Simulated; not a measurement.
# Sr2N4H8, PBE: a self-consistent calculation at fixed positions

Program: an electronic-structure code (development build), plane waves with its own PAW datasets. The cell is strained, with displaced atoms. It was generated, and needn't be a real material.

## Input

Lengths are in Å, energies in eV and positions fractional. Keys for the starting density, mixing and convergence are left out.

```yaml
crystal:
  lattice:
    - [-0.007225, 5.441585, -0.070039]
    - [5.364883, -0.007225, 0.155948]
    - [2.522767, 2.787271, -5.32824]
  atoms:
    - { symbol: Sr, position: [0.000463, 0.004587, 0.997824] }
    - { symbol: Sr, position: [0.753989, 0.245809, 0.507283] }
    - { symbol: "N", position: [0.22701, 0.224222, 0.526372] }
    - { symbol: "N", position: [0.980298, 0.496327, 0.018471] }
    - { symbol: "N", position: [0.515441, 0.006434, 0.982446] }
    - { symbol: "N", position: [0.750234, 0.757396, 0.482119] }
    - { symbol: H, position: [0.860931, 0.706595, 0.603908] }
    - { symbol: H, position: [0.450722, 0.80057, 0.103785] }
    - { symbol: H, position: [0.544437, 0.700136, 0.596563] }
    - { symbol: H, position: [0.455195, 0.103477, 0.097514] }
    - { symbol: H, position: [0.886046, 0.54601, 0.902632] }
    - { symbol: H, position: [0.29535, 0.148266, 0.393204] }
    - { symbol: H, position: [0.203737, 0.552537, 0.905382] }
    - { symbol: H, position: [0.298736, 0.450331, 0.407248] }
kpoints:
  mp_grid: { grid: [4, 4, 4], shift: [0.0, 0.0, 0.0] }
magnetization:
  spin_polarized: false
scf:
  occupations: { method: fermi_dirac }
  lower_state_search: "off"
hamiltonian:
  pseudopotentials: { kind: paw }
  xc: pbe
basis:
  ecutwfc: 420
```

## Result

- Free energy: -8758.7107 eV per cell, -625.6222 eV per atom (its zero depends on the PAW datasets)
- Energy extrapolated to zero smearing: -8758.7107 eV per cell
- Valence electrons: 48
- k-points at the start of the run: 36
- Spin: not polarised

Electrons near each atom are the smooth valence density's integral over a sphere (radii in Å: Sr 1.40, N 1.02, H 0.66). The spheres may overlap, only waves up to 11 Å⁻¹ are summed, and the values aren't ionic charges.

| Atom | Electrons |
|---|---|
| Sr 1 | 8.10 |
| Sr 2 | 8.09 |
| N 3 | 5.15 |
| N 4 | 5.16 |
| N 5 | 5.25 |
| N 6 | 5.14 |
| H 7 | 0.77 |
| H 8 | 0.93 |
| H 9 | 1.00 |
| H 10 | 1.00 |
| H 11 | 0.92 |
| H 12 | 0.98 |
| H 13 | 0.87 |
| H 14 | 0.80 |

Long-wave Fourier components of the smooth valence density, as its integral over the cell times exp(-iG·r), in electrons:

| h k l | d, Å | Re | Im |
|---|---|---|---|
| 0 0 1 | 5.363 | 0.07 | 0.63 |
| 0 1 0 | 4.909 | 7.03 | -6.28 |
| 1 0 1 | 4.903 | 5.89 | -5.65 |
| 1 0 0 | 4.802 | 6.60 | 6.85 |
| 0 1 1 | 4.686 | 6.15 | 6.33 |
| 1 -1 0 | 3.820 | 0.00 | 0.38 |
| 1 1 1 | 3.814 | -0.13 | 0.99 |
| 1 -1 1 | 3.203 | -7.10 | -0.38 |
| 1 1 0 | 3.143 | -6.86 | -1.12 |
| 1 1 2 | 3.075 | -6.79 | -0.92 |
| 0 1 -1 | 3.057 | 3.89 | 4.51 |
| 1 -1 -1 | 3.028 | -6.82 | -0.51 |
| 1 0 2 | 3.024 | 4.92 | 5.02 |
| 1 0 -1 | 2.953 | 4.28 | -4.32 |

This state isn't known to be the ground state.
